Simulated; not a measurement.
# BaF6Cr, r2SCAN: a self-consistent calculation at fixed positions

Program: an electronic-structure code (development build), plane waves with its own PAW datasets. The cell is strained, with displaced atoms. It was generated, and needn't be a real material.

## Input

Lengths are in Å, energies in eV and positions fractional. Keys for the starting density, mixing and convergence are left out.

```yaml
crystal:
  lattice:
    - [3.641456, 2.041434, 2.47934]
    - [-3.59241, 2.09673, 2.354633]
    - [0.072411, -4.271999, 2.535993]
  atoms:
    - { symbol: Ba, position: [0.49814, 0.510018, 0.502178] }
    - { symbol: F, position: [0.257324, 0.889358, 0.26338] }
    - { symbol: F, position: [0.256865, 0.249024, 0.898909] }
    - { symbol: F, position: [0.900381, 0.244909, 0.258693] }
    - { symbol: F, position: [0.732567, 0.115889, 0.744697] }
    - { symbol: F, position: [0.101094, 0.747084, 0.748441] }
    - { symbol: F, position: [0.74669, 0.737608, 0.09296] }
    - { symbol: Cr, position: [0.991419, 0.989774, 0.001285] }
kpoints:
  mp_grid: { grid: [4, 4, 4], shift: [0.5, 0.5, 0.5] }
magnetization:
  spin_polarized: false
scf:
  occupations: { method: fermi_dirac, width: 0.0123 }
  lower_state_search: "off"
hamiltonian:
  pseudopotentials: { kind: paw }
  xc: r2scan
basis:
  ecutwfc: 500
```

## Result

- Free energy: -14213.3269 eV per cell, -1776.6659 eV per atom (its zero depends on the PAW datasets)
- Energy extrapolated to zero smearing: -14213.3194 eV per cell
- Valence electrons: 66
- k-points at the start of the run: 32
- Spin: not polarised

Electrons near each atom are the smooth valence density's integral over a sphere (radii in Å: Ba 1.40, F 0.96, Cr 1.40). The spheres may overlap, only waves up to 11 Å⁻¹ are summed, and the values aren't ionic charges.

| Atom | Electrons |
|---|---|
| Ba 1 | 7.29 |
| F 2 | 6.73 |
| F 3 | 6.74 |
| F 4 | 6.76 |
| F 5 | 6.72 |
| F 6 | 6.77 |
| F 7 | 6.78 |
| Cr 8 | 15.60 |

Long-wave Fourier components of the smooth valence density, as its integral over the cell times exp(-iG·r), in electrons:

| h k l | d, Å | Re | Im |
|---|---|---|---|
| 0 0 1 | 4.892 | 14.6 | 0.32 |
| 1 0 0 | 4.787 | 14.2 | 0.43 |
| 0 1 0 | 4.687 | 14.6 | 0.87 |
| 0 1 -1 | 3.671 | 11.1 | 0.85 |
| 1 0 -1 | 3.625 | 12.1 | 1.53 |
| 1 -1 0 | 3.615 | 11.0 | -0.59 |
| 1 0 1 | 3.249 | 14.7 | 0.25 |
| 0 1 1 | 3.156 | 14.8 | 0.31 |
| 1 1 0 | 3.134 | 15.1 | 0.81 |
| 1 -1 1 | 2.955 | 16.3 | -1.23 |
| 1 1 -1 | 2.873 | 13.9 | 1.93 |
| 1 -1 -1 | 2.862 | 13.9 | -0.35 |
| 1 1 1 | 2.454 | -18.7 | 0.64 |
| 0 0 2 | 2.446 | -5.82 | 0.90 |

This state isn't known to be the ground state.
